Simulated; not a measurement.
# Se2O10V2, r2SCAN: a self-consistent calculation at fixed positions

Program: an electronic-structure code (development build), plane waves with its own PAW datasets. The cell is a known structure type with other elements put in, at an estimated volume. It was generated, and needn't be a real material.

## Input

Lengths are in Å, energies in eV and positions fractional. Keys for the starting density, mixing and convergence are left out.

```yaml
crystal:
  lattice:
    - [6.437556, 0.0, 0.0]
    - [0.0, 6.437556, 0.0]
    - [0.0, 0.0, 4.216645]
  atoms:
    - { symbol: Se, position: [0.0, 0.0, 0.5] }
    - { symbol: Se, position: [0.5, 0.5, 0.5] }
    - { symbol: O, position: [0.538, 0.683, 0.285] }
    - { symbol: O, position: [0.817, 0.038, 0.285] }
    - { symbol: O, position: [0.462, 0.317, 0.285] }
    - { symbol: O, position: [0.183, 0.962, 0.285] }
    - { symbol: O, position: [0.962, 0.817, 0.715] }
    - { symbol: O, position: [0.683, 0.462, 0.715] }
    - { symbol: O, position: [0.038, 0.183, 0.715] }
    - { symbol: O, position: [0.317, 0.538, 0.715] }
    - { symbol: V, position: [0.0, 0.5, 0.6176] }
    - { symbol: V, position: [0.5, 0.0, 0.3824] }
    - { symbol: O, position: [0.0, 0.5, 0.22] }
    - { symbol: O, position: [0.5, 0.0, 0.78] }
kpoints:
  mp_grid: { grid: [3, 3, 4], shift: [0.0, 0.0, 0.0] }
magnetization:
  spin_polarized: false
scf:
  occupations: { method: fermi_dirac, width: 0.051 }
  lower_state_search: "off"
hamiltonian:
  pseudopotentials: { kind: paw }
  xc: r2scan
basis:
  ecutwfc: 500
```

## Result

- Free energy: -22464.0504 eV per cell, -1604.5750 eV per atom (its zero depends on the PAW datasets)
- Energy extrapolated to zero smearing: -22463.9840 eV per cell
- Valence electrons: 118
- k-points at the start of the run: 9
- Spin: not polarised

Electrons near each atom are the smooth valence density's integral over a sphere (radii in Å: Se 1.40, O 0.95, V 1.40). The spheres may overlap, only waves up to 11 Å⁻¹ are summed, and the values aren't ionic charges.

| Atom | Electrons |
|---|---|
| Se 1 | 20.96 |
| Se 2 | 20.96 |
| O 3 | 6.07 |
| O 4 | 6.07 |
| O 5 | 6.07 |
| O 6 | 6.07 |
| O 7 | 6.07 |
| O 8 | 6.07 |
| O 9 | 6.07 |
| O 10 | 6.07 |
| V 11 | 12.77 |
| V 12 | 12.77 |
| O 13 | 5.61 |
| O 14 | 5.61 |

Long-wave Fourier components of the smooth valence density, as its integral over the cell times exp(-iG·r), in electrons:

| h k l | d, Å | Re | Im |
|---|---|---|---|
| 1 1 0 | 4.552 | 11.8 | 0.00 |
| 1 -1 0 | 4.552 | 11.8 | 0.00 |
| 0 0 1 | 4.217 | -46.5 | 0.00 |
| 0 1 1 | 3.527 | 0.00 | -13.2 |
| 0 1 -1 | 3.527 | 0.00 | 13.2 |
| 1 0 1 | 3.527 | 0.00 | 13.2 |
| 1 0 -1 | 3.527 | 0.00 | -13.2 |
| 0 2 0 | 3.219 | 52.0 | 0.00 |
| 2 0 0 | 3.219 | 52.0 | 0.00 |
| 1 1 1 | 3.093 | -13.7 | 0.00 |
| 1 1 -1 | 3.093 | -13.7 | 0.00 |
| 1 -1 1 | 3.093 | -13.7 | 0.00 |
| 1 -1 -1 | 3.093 | -13.7 | 0.00 |
| 0 2 1 | 2.558 | -29.1 | 0.00 |

This state isn't known to be the ground state.
